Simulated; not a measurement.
# NaN3, r2SCAN: a self-consistent calculation at fixed positions

Program: an electronic-structure code (development build), plane waves with its own PAW datasets. The cell is disordered. It was generated, and needn't be a real material.

## Input

Lengths are in Å, energies in eV and positions fractional. Keys for the starting density, mixing and convergence are left out.

```yaml
crystal:
  lattice:
    - [3.570007, 0.216643, 0.028071]
    - [0.306318, 3.951177, 0.422241]
    - [0.549844, 0.100872, 4.444291]
  atoms:
    - { symbol: Na, position: [0.476212, 0.145052, 0.912412] }
    - { symbol: "N", position: [0.016, 0.666261, 0.161689] }
    - { symbol: "N", position: [0.503919, 0.532031, 0.363562] }
    - { symbol: "N", position: [0.043204, 0.079615, 0.453954] }
kpoints:
  mp_grid: { grid: [5, 5, 4], shift: [0.5, 0.5, 0.5] }
magnetization:
  spin_polarized: false
scf:
  occupations: { method: fermi_dirac, width: 0.0141 }
  lower_state_search: "off"
hamiltonian:
  pseudopotentials: { kind: paw }
  xc: r2scan
basis:
  ecutwfc: 500
```

## Result

- Free energy: -2631.6008 eV per cell, -657.9002 eV per atom (its zero depends on the PAW datasets)
- Energy extrapolated to zero smearing: -2631.5986 eV per cell
- Valence electrons: 24
- k-points at the start of the run: 50
- Spin: not polarised

Electrons near each atom are the smooth valence density's integral over a sphere (radii in Å: Na 1.40, N 1.02). The spheres may overlap, only waves up to 11 Å⁻¹ are summed, and the values aren't ionic charges.

| Atom | Electrons |
|---|---|
| Na 1 | 8.19 |
| N 2 | 4.19 |
| N 3 | 4.17 |
| N 4 | 4.13 |

Long-wave Fourier components of the smooth valence density, as its integral over the cell times exp(-iG·r), in electrons:

| h k l | d, Å | Re | Im |
|---|---|---|---|
| 0 0 1 | 4.408 | 1.95 | -3.73 |
| 0 1 0 | 3.919 | 2.22 | -3.51 |
| 1 0 0 | 3.519 | -3.53 | -2.31 |
| 0 1 1 | 3.122 | 7.16 | 3.23 |
| 1 0 1 | 2.919 | -4.58 | -4.79 |
| 1 1 0 | 2.793 | -0.80 | 4.49 |
| 0 1 -1 | 2.767 | -2.81 | -6.69 |
| 1 0 -1 | 2.608 | -4.55 | 3.90 |
| 1 1 1 | 2.575 | -9.23 | 3.31 |
| 1 -1 0 | 2.473 | 0.65 | -6.43 |
| 0 0 2 | 2.204 | 3.19 | 6.33 |
| 1 1 -1 | 2.190 | -5.67 | 9.60 |
| 1 -1 1 | 2.161 | -4.86 | -8.45 |
| 1 -1 -1 | 2.152 | -7.91 | -3.28 |

This state isn't known to be the ground state.
